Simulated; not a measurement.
# Pt4U4Ge4, r2SCAN +U: a self-consistent calculation at fixed positions

Program: an electronic-structure code (development build), plane waves with its own PAW datasets. The cell matches entry 1525907 of the Crystallography Open Database, at 1.047 times its volume per atom.

## Input

Lengths are in Å, energies in eV and positions fractional. Keys for the starting density, mixing and convergence are left out.

```yaml
crystal:
  lattice:
    - [0.0, 7.28023718, 0.0]
    - [2.19320953, -3.64011859, 3.80765543]
    - [-4.38641906, 0.0, 7.61531086]
  atoms:
    - { symbol: Pt, position: [0.3787, 0.314, 0.657] }
    - { symbol: Pt, position: [0.8787, 0.314, 0.157] }
    - { symbol: Pt, position: [0.4353, 0.314, 0.157] }
    - { symbol: Pt, position: [0.9353, 0.314, 0.657] }
    - { symbol: U, position: [0.343, 0.686, 0.843], spin: 2.0 }
    - { symbol: U, position: [0.843, 0.686, 0.343], spin: 2.0 }
    - { symbol: U, position: [0.3125, 0.625, 0.3125], spin: 2.0 }
    - { symbol: U, position: [0.8125, 0.625, 0.8125], spin: 2.0 }
    - { symbol: Ge, position: [0.198, 0.984, 0.992] }
    - { symbol: Ge, position: [0.698, 0.984, 0.492] }
    - { symbol: Ge, position: [0.286, 0.984, 0.492] }
    - { symbol: Ge, position: [0.786, 0.984, 0.992] }
kpoints:
  mp_grid: { grid: [4, 5, 3], shift: [0.5, 0.5, 0.5] }
magnetization:
  spin_polarized: true
scf:
  occupations: { method: fermi_dirac, width: 0.1499 }
hamiltonian:
  pseudopotentials: { kind: paw }
  xc: r2scan
  hubbard:
    projectors: all-electron-ortho-atomic
    sites: [{ species: U, l: f, u: 3.24, j: 0.9 }]
basis:
  ecutwfc: 500
```

## Result

- Free energy: -123766.7025 eV per cell, -10313.8919 eV per atom (its zero depends on the PAW datasets)
- Energy extrapolated to zero smearing: -123766.5081 eV per cell
- Valence electrons: 184
- k-points at the start of the run: 30
- Spin: collinear
- Total spin moment of the cell: about 12.2 μB

Electrons near each atom are the smooth valence density's integral over a sphere (radii in Å: Pt 1.40, U 1.40, Ge 1.40). The spheres may overlap, only waves up to 11 Å⁻¹ are summed, and the values aren't ionic charges. The spin moments are the program's own, from other spheres that don't overlap.

| Atom | Electrons | Spin moment, μB |
|---|---|---|
| Pt 1 | 17.20 | -0.04 |
| Pt 2 | 17.20 | -0.04 |
| Pt 3 | 17.21 | -0.02 |
| Pt 4 | 17.21 | -0.02 |
| U 5 | 11.00 | 2.72 |
| U 6 | 11.00 | 2.72 |
| U 7 | 10.99 | 2.75 |
| U 8 | 10.99 | 2.75 |
| Ge 9 | 13.25 | -0.02 |
| Ge 10 | 13.25 | -0.02 |
| Ge 11 | 13.25 | -0.01 |
| Ge 12 | 13.25 | -0.01 |

Long-wave Fourier components of the smooth valence density, as the integral over the cell of the density times exp(-iG·r), in electrons:

| h k l | d, Å | Re | Im |
|---|---|---|---|
| 1 0 1 | 5.262 | 11.2 | 6.91 |
| 1 -1 -1 | 5.262 | 11.2 | -6.92 |
| 0 1 2 | 3.808 | -4.23 | 20.0 |
| 0 0 2 | 3.801 | 6.15 | -18.9 |
| 0 1 0 | 3.801 | 6.15 | -18.9 |
| 1 0 -1 | 3.757 | 2.77 | 0.00 |
| 1 -1 1 | 3.757 | 2.76 | 0.01 |
| 2 -1 0 | 3.640 | -55.2 | 0.00 |
| 1 0 3 | 2.674 | 20.7 | -5.50 |
| 1 1 1 | 2.674 | 20.7 | -5.50 |
| 1 -2 -1 | 2.674 | 20.7 | 5.50 |
| 1 -1 -3 | 2.674 | 20.7 | 5.50 |
| 2 0 2 | 2.631 | -11.2 | -47.0 |
| 2 -2 -2 | 2.631 | -11.2 | 47.0 |

This state isn't known to be the ground state. An open f shell has many self-consistent states, and a run often ends in a higher one.
